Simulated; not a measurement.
# Cu2F4, r2SCAN +U: a self-consistent calculation at fixed positions

Program: an electronic-structure code (development build), plane waves with its own PAW datasets. The cell is a known structure type with other elements put in, at an estimated volume. It was generated, and needn't be a real material.

## Input

Lengths are in Å, energies in eV and positions fractional. Keys for the starting density, mixing and convergence are left out.

```yaml
crystal:
  lattice:
    - [4.74445464, 0.0, 0.0]
    - [0.0, 4.68967592, 0.0]
    - [0.0, 0.0, 3.2712568]
  atoms:
    - { symbol: Cu, position: [0.0, 0.0, 0.0] }
    - { symbol: Cu, position: [0.5, 0.5, 0.5] }
    - { symbol: F, position: [0.3101, 0.3005, 0.0] }
    - { symbol: F, position: [0.6899, 0.6995, 0.0] }
    - { symbol: F, position: [0.8101, 0.1995, 0.5] }
    - { symbol: F, position: [0.1899, 0.8005, 0.5] }
kpoints:
  mp_grid: { grid: [4, 4, 6], shift: [0.5, 0.5, 0.5] }
magnetization:
  spin_polarized: true
scf:
  occupations: { method: cold, width: 0.0306 }
hamiltonian:
  pseudopotentials: { kind: paw }
  xc: r2scan
  hubbard: { projectors: atomic, sites: [{ species: Cu, l: d, u_eff: 6.12 }] }
basis:
  ecutwfc: 500
```

## Result

- Free energy: -16498.9004 eV per cell, -2749.8167 eV per atom (its zero depends on the PAW datasets)
- Energy extrapolated to zero smearing: -16498.9004 eV per cell
- Valence electrons: 66
- k-points at the start of the run: 48 (the crystal's symmetry wasn't imposed)
- Spin: collinear
- Total spin moment of the cell: about 0.0 μB

Electrons near each atom are the smooth valence density's integral over a sphere (radii in Å: Cu 1.40, F 0.96). The spheres may overlap, only waves up to 11 Å⁻¹ are summed, and the values aren't ionic charges. The spin moments are the program's own, from other spheres that don't overlap.

| Atom | Electrons | Spin moment, μB |
|---|---|---|
| Cu 1 | 18.33 | -0.87 |
| Cu 2 | 18.33 | 0.87 |
| F 3 | 6.74 | -0.02 |
| F 4 | 6.74 | -0.02 |
| F 5 | 6.74 | 0.02 |
| F 6 | 6.74 | 0.02 |

Long-wave Fourier components of the smooth valence density, as its integral over the cell times exp(-iG·r), in electrons:

| h k l | d, Å | Re | Im |
|---|---|---|---|
| 1 1 0 | 3.335 | 32.4 | 0.00 |
| 1 -1 0 | 3.335 | 32.4 | 0.00 |
| 1 0 1 | 2.693 | 19.6 | 0.00 |
| 1 0 -1 | 2.693 | 19.6 | 0.00 |
| 0 1 1 | 2.683 | 20.8 | 0.00 |
| 0 1 -1 | 2.683 | 20.8 | 0.00 |
| 2 0 0 | 2.372 | 11.9 | 0.00 |
| 0 2 0 | 2.345 | 10.4 | 0.00 |
| 1 1 1 | 2.335 | -16.3 | 0.00 |
| 1 1 -1 | 2.335 | -16.3 | 0.00 |
| 1 -1 1 | 2.335 | 16.3 | 0.00 |
| 1 -1 -1 | 2.335 | 16.3 | 0.00 |
| 2 1 0 | 2.117 | 11.2 | 0.00 |
| 2 -1 0 | 2.117 | -11.2 | 0.00 |

This state isn't known to be the ground state.
